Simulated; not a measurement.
# MnO4, PBE: a self-consistent calculation at fixed positions

Program: an electronic-structure code (development build), plane waves with its own PAW datasets. The system is an isolated atom, molecule or cluster in a periodic box.

## Input

Lengths are in Å, energies in eV and positions fractional. Keys for the starting density, mixing and convergence are left out.

```yaml
crystal:
  lattice:
    - [13.209607, 0.0, 0.0]
    - [0.0, 13.209607, 0.0]
    - [0.0, 0.0, 13.209607]
  atoms:
    - { symbol: Mn, position: [0.5, 0.5, 0.5] }
    - { symbol: O, position: [0.646423344, 0.5, 0.5] }
    - { symbol: O, position: [0.5, 0.646423344, 0.5] }
    - { symbol: O, position: [0.353576656, 0.5, 0.5] }
    - { symbol: O, position: [0.5, 0.353576656, 0.5] }
kpoints:
  mp_grid: { grid: [1, 1, 1], shift: [0.0, 0.0, 0.0] }
magnetization:
  spin_polarized: false
scf:
  occupations: { method: fermi_dirac }
  lower_state_search: "off"
hamiltonian:
  pseudopotentials: { kind: paw }
  xc: pbe
basis:
  ecutwfc: 420
```

## Result

- Free energy: -6154.1868 eV per cell, -1230.8374 eV per atom (its zero depends on the PAW datasets)
- Energy extrapolated to zero smearing: -6154.0139 eV per cell
- Valence electrons: 39
- k-points at the start of the run: 1
- Spin: not polarised

Electrons near each atom are the smooth valence density's integral over a sphere (radii in Å: Mn 1.40, O 0.95). The spheres may overlap, only waves up to 11 Å⁻¹ are summed, and the values aren't ionic charges.

| Atom | Electrons |
|---|---|
| Mn 1 | 14.74 |
| O 2 | 5.25 |
| O 3 | 5.25 |
| O 4 | 5.25 |
| O 5 | 5.25 |

Long-wave Fourier components of the smooth valence density, as its integral over the cell times exp(-iG·r), in electrons:

| h k l | d, Å | Re | Im |
|---|---|---|---|
| 0 0 1 | 13.210 | -38.2 | 0.00 |
| 0 1 0 | 13.210 | -33.4 | 0.00 |
| 1 0 0 | 13.210 | -33.4 | 0.00 |
| 0 1 1 | 9.341 | 32.8 | 0.00 |
| 0 1 -1 | 9.341 | 32.8 | 0.00 |
| 1 0 1 | 9.341 | 32.8 | 0.00 |
| 1 0 -1 | 9.341 | 32.8 | 0.00 |
| 1 1 0 | 9.341 | 28.1 | 0.00 |
| 1 -1 0 | 9.341 | 28.1 | 0.00 |
| 1 1 1 | 7.627 | -27.5 | 0.00 |
| 1 1 -1 | 7.627 | -27.5 | 0.00 |
| 1 -1 1 | 7.627 | -27.5 | 0.00 |
| 1 -1 -1 | 7.627 | -27.5 | 0.00 |
| 0 0 2 | 6.605 | 36.0 | 0.00 |

This state isn't known to be the ground state.
